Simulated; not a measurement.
# Si2Au2Ga, a composed functional: a self-consistent calculation at fixed positions

Program: an electronic-structure code (development build), plane waves with its own PAW datasets. The cell is a known structure type with other elements put in, at an estimated volume. It was generated, and needn't be a real material.

## Input

Lengths are in Å, energies in eV and positions fractional. Keys for the starting density, mixing and convergence are left out.

```yaml
crystal:
  lattice:
    - [0.0, 4.155887, 0.0]
    - [4.155887, 0.0, 0.0]
    - [2.077943, 2.077943, -5.005933]
  atoms:
    - { symbol: Si, position: [0.375, 0.375, 0.25] }
    - { symbol: Si, position: [0.625, 0.625, 0.75] }
    - { symbol: Au, position: [0.75, 0.25, 0.5] }
    - { symbol: Au, position: [0.25, 0.75, 0.5] }
    - { symbol: Ga, position: [0.0, 0.0, 0.0] }
kpoints:
  mp_grid: { grid: [5, 5, 4], shift: [0.5, 0.5, 0.0] }
magnetization:
  spin_polarized: false
scf:
  occupations: { method: fermi_dirac }
  lower_state_search: "off"
hamiltonian:
  pseudopotentials: { kind: paw }
  xc: { exchange: slater, correlation: lyp }
basis:
  ecutwfc: 420
```

## Result

- Free energy: -30377.9559 eV per cell, -6075.5912 eV per atom (its zero depends on the PAW datasets)
- Energy extrapolated to zero smearing: -30377.9321 eV per cell
- Valence electrons: 59
- k-points at the start of the run: 33
- Spin: not polarised

Electrons near each atom are the smooth valence density's integral over a sphere (radii in Å: Si 1.40, Au 1.40, Ga 1.40). The spheres may overlap, only waves up to 11 Å⁻¹ are summed, and the values aren't ionic charges.

| Atom | Electrons |
|---|---|
| Si 1 | 3.71 |
| Si 2 | 3.71 |
| Au 3 | 18.21 |
| Au 4 | 18.21 |
| Ga 5 | 11.71 |

Long-wave Fourier components of the smooth valence density, as its integral over the cell times exp(-iG·r), in electrons:

| h k l | d, Å | Re | Im |
|---|---|---|---|
| 0 0 1 | 5.006 | -20.3 | 0.00 |
| 0 1 0 | 3.838 | 7.63 | 0.00 |
| 0 1 1 | 3.838 | 7.63 | 0.00 |
| 1 0 0 | 3.838 | 7.63 | 0.00 |
| 1 0 1 | 3.838 | 7.63 | 0.00 |
| 1 -1 0 | 2.939 | -12.0 | 0.00 |
| 1 1 1 | 2.939 | -12.0 | 0.00 |
| 0 1 2 | 2.602 | 9.21 | 0.00 |
| 0 1 -1 | 2.602 | 9.21 | 0.00 |
| 1 0 2 | 2.602 | 9.21 | 0.00 |
| 1 0 -1 | 2.602 | 9.21 | 0.00 |
| 1 1 0 | 2.534 | 27.8 | 0.00 |
| 1 1 2 | 2.534 | 27.8 | 0.00 |
| 1 -1 1 | 2.534 | 27.8 | 0.00 |

This state isn't known to be the ground state.
